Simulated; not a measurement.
# Sc3IrC4, HSE06: a self-consistent calculation at fixed positions

Program: an electronic-structure code (development build), plane waves with its own PAW datasets. The cell is a known structure type with other elements put in, then strained and with its atoms displaced. It was generated, and needn't be a real material.

## Input

Lengths are in Å, energies in eV and positions fractional. Keys for the starting density, mixing and convergence are left out.

```yaml
crystal:
  lattice:
    - [0.050812, 4.521818, -0.08353]
    - [3.331287, 0.037741, 0.056521]
    - [1.586089, 2.394993, -6.079317]
  atoms:
    - { symbol: Sc, position: [0.557327, 0.032976, 0.978028] }
    - { symbol: Sc, position: [0.184452, 0.183528, 0.625755] }
    - { symbol: Sc, position: [0.812064, 0.81771, 0.379305] }
    - { symbol: Ir, position: [0.020331, 0.482931, 0.977603] }
    - { symbol: C, position: [0.511363, 0.409007, 0.241743] }
    - { symbol: C, position: [0.16552, 0.315184, 0.279522] }
    - { symbol: C, position: [0.485382, 0.638522, 0.739796] }
    - { symbol: C, position: [0.794572, 0.605014, 0.772715] }
kpoints:
  mp_grid: { grid: [3, 4, 2], shift: [0, 0, 0] }
magnetization:
  spin_polarized: false
scf:
  occupations: { method: fermi_dirac, width: 0.06 }
hamiltonian:
  pseudopotentials: { kind: paw }
  xc: hse06
basis:
  ecutwfc: 420
```

## Result

The hybrid ran on the mesh above. Its free energy and density were then corrected to a 4×6×3 mesh, by adding the change that a PBE run showed between the two meshes.

- Free energy: -19351.0434 eV per cell, -2418.8804 eV per atom (its zero depends on the PAW datasets)
- Valence electrons: 66
- k-points at the start of the run: 14
- Spin: not polarised

Electrons near each atom are the smooth valence density's integral over a sphere (radii in Å: Sc 1.40, Ir 1.40, C 1.06). The spheres may overlap, only waves up to 11 Å⁻¹ are summed, and the values aren't ionic charges.

| Atom | Electrons |
|---|---|
| Sc 1 | 10.21 |
| Sc 2 | 9.92 |
| Sc 3 | 9.86 |
| Ir 4 | 16.54 |
| C 5 | 3.97 |
| C 6 | 4.03 |
| C 7 | 4.12 |
| C 8 | 4.35 |

Long-wave Fourier components of the smooth valence density, as its integral over the cell times exp(-iG·r), in electrons:

| h k l | d, Å | Re | Im |
|---|---|---|---|
| 0 0 1 | 6.060 | 10.3 | 3.60 |
| 1 0 1 | 4.287 | 5.79 | 2.21 |
| 1 0 0 | 4.182 | 7.78 | 1.53 |
| 0 1 0 | 3.239 | -5.24 | -2.79 |
| 0 1 1 | 3.182 | -6.03 | -3.21 |
| 1 0 2 | 3.070 | -5.04 | 3.36 |
| 0 0 2 | 3.030 | 6.90 | 5.60 |
| 1 0 -1 | 2.956 | -3.84 | 1.28 |
| 1 1 1 | 2.711 | 1.03 | 1.21 |
| 1 -1 0 | 2.651 | 2.11 | 3.22 |
| 0 1 -1 | 2.614 | -7.92 | -0.96 |
| 0 1 2 | 2.526 | -6.37 | -2.74 |
| 1 1 0 | 2.480 | -20.0 | 1.09 |
| 1 -1 1 | 2.474 | -20.1 | -0.72 |

This state isn't known to be the ground state.
